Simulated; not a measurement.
# BiRbTe6, PBE: a self-consistent calculation at fixed positions

Program: an electronic-structure code (development build), plane waves with its own PAW datasets. The cell is a known structure type with other elements put in, at an estimated volume. It was generated, and needn't be a real material.

## Input

Lengths are in Å, energies in eV and positions fractional. Keys for the starting density, mixing and convergence are left out.

```yaml
crystal:
  lattice:
    - [4.784509, 2.762334, 3.262884]
    - [-4.784509, 2.762334, 3.262884]
    - [0.0, -5.524681, 3.262884]
  atoms:
    - { symbol: Bi, position: [0.0, 0.0, 0.0] }
    - { symbol: Rb, position: [0.5, 0.5, 0.5] }
    - { symbol: Te, position: [0.716, 0.789, 0.103] }
    - { symbol: Te, position: [0.103, 0.716, 0.789] }
    - { symbol: Te, position: [0.789, 0.103, 0.716] }
    - { symbol: Te, position: [0.284, 0.211, 0.897] }
    - { symbol: Te, position: [0.897, 0.284, 0.211] }
    - { symbol: Te, position: [0.211, 0.897, 0.284] }
kpoints:
  mp_grid: { grid: [3, 3, 3], shift: [0.0, 0.0, 0.0] }
magnetization:
  spin_polarized: false
scf:
  occupations: { method: fermi_dirac }
  lower_state_search: "off"
hamiltonian:
  pseudopotentials: { kind: paw }
  xc: pbe
basis:
  ecutwfc: 420
```

## Result

- Free energy: -57526.3292 eV per cell, -7190.7912 eV per atom (its zero depends on the PAW datasets)
- Energy extrapolated to zero smearing: -57526.2179 eV per cell
- Valence electrons: 120
- k-points at the start of the run: 6
- Spin: not polarised

Electrons near each atom are the smooth valence density's integral over a sphere (radii in Å: Bi 1.40, Rb 1.40, Te 1.40). The spheres may overlap, only waves up to 11 Å⁻¹ are summed, and the values aren't ionic charges.

| Atom | Electrons |
|---|---|
| Bi 1 | 14.50 |
| Rb 2 | 7.47 |
| Te 3 | 14.34 |
| Te 4 | 14.34 |
| Te 5 | 14.34 |
| Te 6 | 14.34 |
| Te 7 | 14.34 |
| Te 8 | 14.34 |

Long-wave Fourier components of the smooth valence density, as its integral over the cell times exp(-iG·r), in electrons:

| h k l | d, Å | Re | Im |
|---|---|---|---|
| 0 0 1 | 6.325 | 28.4 | 0.00 |
| 1 0 0 | 6.325 | 28.4 | 0.00 |
| 0 1 0 | 6.325 | 28.4 | 0.00 |
| 1 -1 0 | 4.785 | 11.1 | 0.00 |
| 0 1 -1 | 4.785 | 11.1 | 0.00 |
| 1 0 -1 | 4.785 | 11.1 | 0.00 |
| 0 1 1 | 4.214 | 20.9 | 0.00 |
| 1 0 1 | 4.214 | 20.9 | 0.00 |
| 1 1 0 | 4.214 | 20.9 | 0.00 |
| 1 -1 1 | 3.816 | 18.1 | 0.00 |
| 1 -1 -1 | 3.816 | 18.1 | 0.00 |
| 1 1 -1 | 3.816 | 18.1 | 0.00 |
| 1 1 1 | 3.263 | -42.9 | 0.00 |
| 0 0 2 | 3.162 | -17.1 | 0.00 |

This state isn't known to be the ground state.
